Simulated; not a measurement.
# Ni4Mn2Sb2, PBE with spin-orbit coupling: a self-consistent calculation at fixed positions

Program: an electronic-structure code (development build), plane waves with its own PAW datasets. The cell is strained, with displaced atoms. It was generated, and needn't be a real material.

## Input

Lengths are in Å, energies in eV and positions fractional. Keys for the starting density, mixing and convergence are left out.

```yaml
crystal:
  lattice:
    - [-3.040324, 6.057109, 3.056098]
    - [3.034152, -0.001666, 3.053257]
    - [3.042823, 3.034972, -0.010337]
  atoms:
    - { symbol: Ni, position: [0.121549, 0.321791, 0.289111], spin: 2, spin_axis: [-0.40895, 0.81473, 0.41107] }
    - { symbol: Ni, position: [0.654408, 0.8789, 0.236723], spin: 2, spin_axis: [-0.40895, 0.81473, 0.41107] }
    - { symbol: Ni, position: [0.361358, 0.139471, 0.679847], spin: 2, spin_axis: [-0.40895, 0.81473, 0.41107] }
    - { symbol: Ni, position: [0.857101, 0.634951, 0.724585], spin: 2, spin_axis: [-0.40895, 0.81473, 0.41107] }
    - { symbol: Mn, position: [0.204978, 0.74946, 0.503198], spin: 4.5, spin_axis: [-0.40895, 0.81473, 0.41107] }
    - { symbol: Mn, position: [0.746895, 0.258959, 0.520274], spin: 4.5, spin_axis: [-0.40895, 0.81473, 0.41107] }
    - { symbol: Sb, position: [0.99966, 0.906705, 0.053838] }
    - { symbol: Sb, position: [0.498005, 0.485083, 0.020885] }
kpoints:
  mp_grid: { grid: [3, 5, 5], shift: [0.0, 0.0, 0.5] }
magnetization:
  noncollinear: true
  spin_orbit: true
scf:
  occupations: { method: fermi_dirac }
hamiltonian:
  pseudopotentials: { kind: paw_fr }
  xc: pbe
basis:
  ecutwfc: 420
```

## Result

- Free energy: -44131.5210 eV per cell, -5516.4401 eV per atom (its zero depends on the PAW datasets)
- Energy extrapolated to zero smearing: -44131.4421 eV per cell
- Valence electrons: 132
- k-points at the start of the run: 75
- Spin: spinor wavefunctions
- Total spin moment of the cell: about (-0.5, 7.9, -0.1) μB

Electrons near each atom are the smooth valence density's integral over a sphere (radii in Å: Ni 1.38, Mn 1.40, Sb 1.40). The spheres may overlap, only waves up to 11 Å⁻¹ are summed, and the values aren't ionic charges. The spin moments are the program's own, under a smooth weight round each atom that overlaps its neighbours', so an atom can show some of a neighbour's spin and they needn't add up to the total.

| Atom | Electrons | Spin moment (x, y, z), μB |
|---|---|---|
| Ni 1 | 17.92 | -0.02, 0.28, 0.00 |
| Ni 2 | 17.78 | -0.01, 0.23, 0.00 |
| Ni 3 | 17.81 | -0.01, 0.14, 0.00 |
| Ni 4 | 17.97 | -0.02, 0.28, -0.01 |
| Mn 5 | 14.48 | -0.21, 3.26, -0.04 |
| Mn 6 | 14.46 | -0.20, 3.28, -0.06 |
| Sb 7 | 13.51 | 0.00, 0.00, 0.00 |
| Sb 8 | 13.31 | 0.00, -0.01, 0.00 |

Long-wave Fourier components of the smooth valence density, as the integral over the cell of the density times exp(-iG·r), in electrons:

| h k l | d, Å | Re | Im |
|---|---|---|---|
| 1 0 0 | 7.027 | 5.93 | 2.97 |
| 0 1 0 | 3.683 | 1.60 | 1.34 |
| 1 0 1 | 3.667 | -4.42 | 2.47 |
| 0 1 1 | 3.665 | -1.84 | 4.38 |
| 0 0 1 | 3.525 | -14.2 | -4.06 |
| 2 0 0 | 3.514 | -11.3 | -5.82 |
| 1 -1 0 | 3.511 | 8.05 | -10.8 |
| 1 1 1 | 3.509 | 7.00 | 2.58 |
| 1 1 0 | 3.059 | -16.9 | 6.03 |
| 1 -1 -1 | 3.040 | -16.1 | 11.2 |
| 2 0 1 | 3.032 | -13.9 | -5.80 |
| 1 0 -1 | 2.805 | -3.48 | 8.46 |
| 2 1 1 | 2.790 | -11.5 | 2.80 |
| 2 -1 0 | 2.784 | -5.90 | -4.56 |

This state isn't known to be the ground state.
